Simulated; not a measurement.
# V2Mg2O8Li2Al, RPBE: a self-consistent calculation at fixed positions

Program: an electronic-structure code (development build), plane waves with its own PAW datasets. The cell is a crystal's, with a point defect. It was generated, and needn't be a real material.

## Input

Lengths are in Å, energies in eV and positions fractional. Keys for the starting density, mixing and convergence are left out.

```yaml
crystal:
  lattice:
    - [2.931759, 4.603206, -0.025961]
    - [2.952085, -4.61649, 0.035396]
    - [-0.010458, 0.044442, -6.582909]
  atoms:
    - { symbol: V, position: [0.86564, 0.136872, 0.752907] }
    - { symbol: V, position: [0.150671, 0.845622, 0.27445] }
    - { symbol: Mg, position: [0.499431, 0.485624, 0.004249] }
    - { symbol: Mg, position: [0.502739, 0.499255, 0.482464] }
    - { symbol: O, position: [0.730018, 0.777583, 0.762885] }
    - { symbol: O, position: [0.256024, 0.196882, 0.26205] }
    - { symbol: O, position: [0.818465, 0.752934, 0.233984] }
    - { symbol: O, position: [0.212261, 0.278497, 0.751502] }
    - { symbol: O, position: [0.260202, 0.749305, 0.492778] }
    - { symbol: O, position: [0.723608, 0.215167, 0.96278] }
    - { symbol: O, position: [0.717883, 0.260094, 0.550087] }
    - { symbol: O, position: [0.23838, 0.708004, 0.01779] }
    - { symbol: Li, position: [0.125648, 0.801875, 0.749508] }
    - { symbol: Li, position: [0.835103, 0.177377, 0.272977] }
    - { symbol: Al, position: [0.902309, 0.539437, 0.519051] }
kpoints:
  mp_grid: { grid: [4, 4, 3], shift: [0.0, 0.0, 0.5] }
magnetization:
  spin_polarized: false
scf:
  occupations: { method: fermi_dirac }
  lower_state_search: "off"
hamiltonian:
  pseudopotentials: { kind: paw }
  xc: rpbe
total_charge: -2
basis:
  ecutwfc: 420
```

## Result

- Free energy: -15178.4652 eV per cell, -1011.8977 eV per atom (its zero depends on the PAW datasets)
- Energy extrapolated to zero smearing: -15178.2953 eV per cell
- Valence electrons: 105
- k-points at the start of the run: 26
- Spin: not polarised

Electrons near each atom are the smooth valence density's integral over a sphere (radii in Å: V 1.40, Mg 1.40, O 0.95, Li 1.40, Al 1.40). The spheres may overlap, only waves up to 11 Å⁻¹ are summed, and the values aren't ionic charges.

| Atom | Electrons |
|---|---|
| V 1 | 14.49 |
| V 2 | 14.50 |
| Mg 3 | 8.99 |
| Mg 4 | 9.36 |
| O 5 | 5.74 |
| O 6 | 5.76 |
| O 7 | 5.81 |
| O 8 | 5.78 |
| O 9 | 5.90 |
| O 10 | 5.74 |
| O 11 | 6.04 |
| O 12 | 5.64 |
| Li 13 | 3.56 |
| Li 14 | 3.00 |
| Al 15 | 5.28 |

Long-wave Fourier components of the smooth valence density, as its integral over the cell times exp(-iG·r), in electrons:

| h k l | d, Å | Re | Im |
|---|---|---|---|
| 0 0 1 | 6.582 | -3.12 | 1.43 |
| 0 1 0 | 4.970 | -2.51 | 0.84 |
| 1 0 0 | 4.950 | 1.54 | 0.21 |
| 1 -1 0 | 4.609 | 7.00 | -1.84 |
| 0 1 -1 | 3.985 | -14.9 | -1.11 |
| 1 0 1 | 3.965 | -16.9 | 1.98 |
| 0 1 1 | 3.947 | 15.5 | -0.89 |
| 1 0 -1 | 3.947 | 15.1 | 1.03 |
| 1 -1 1 | 3.800 | -20.2 | 3.19 |
| 1 -1 -1 | 3.752 | 23.1 | 4.79 |
| 0 0 2 | 3.291 | -6.98 | 3.91 |
| 1 1 0 | 2.942 | 33.2 | 5.19 |
| 0 1 -2 | 2.757 | -25.7 | -1.64 |
| 1 0 2 | 2.746 | -26.1 | -0.08 |

This state isn't known to be the ground state.
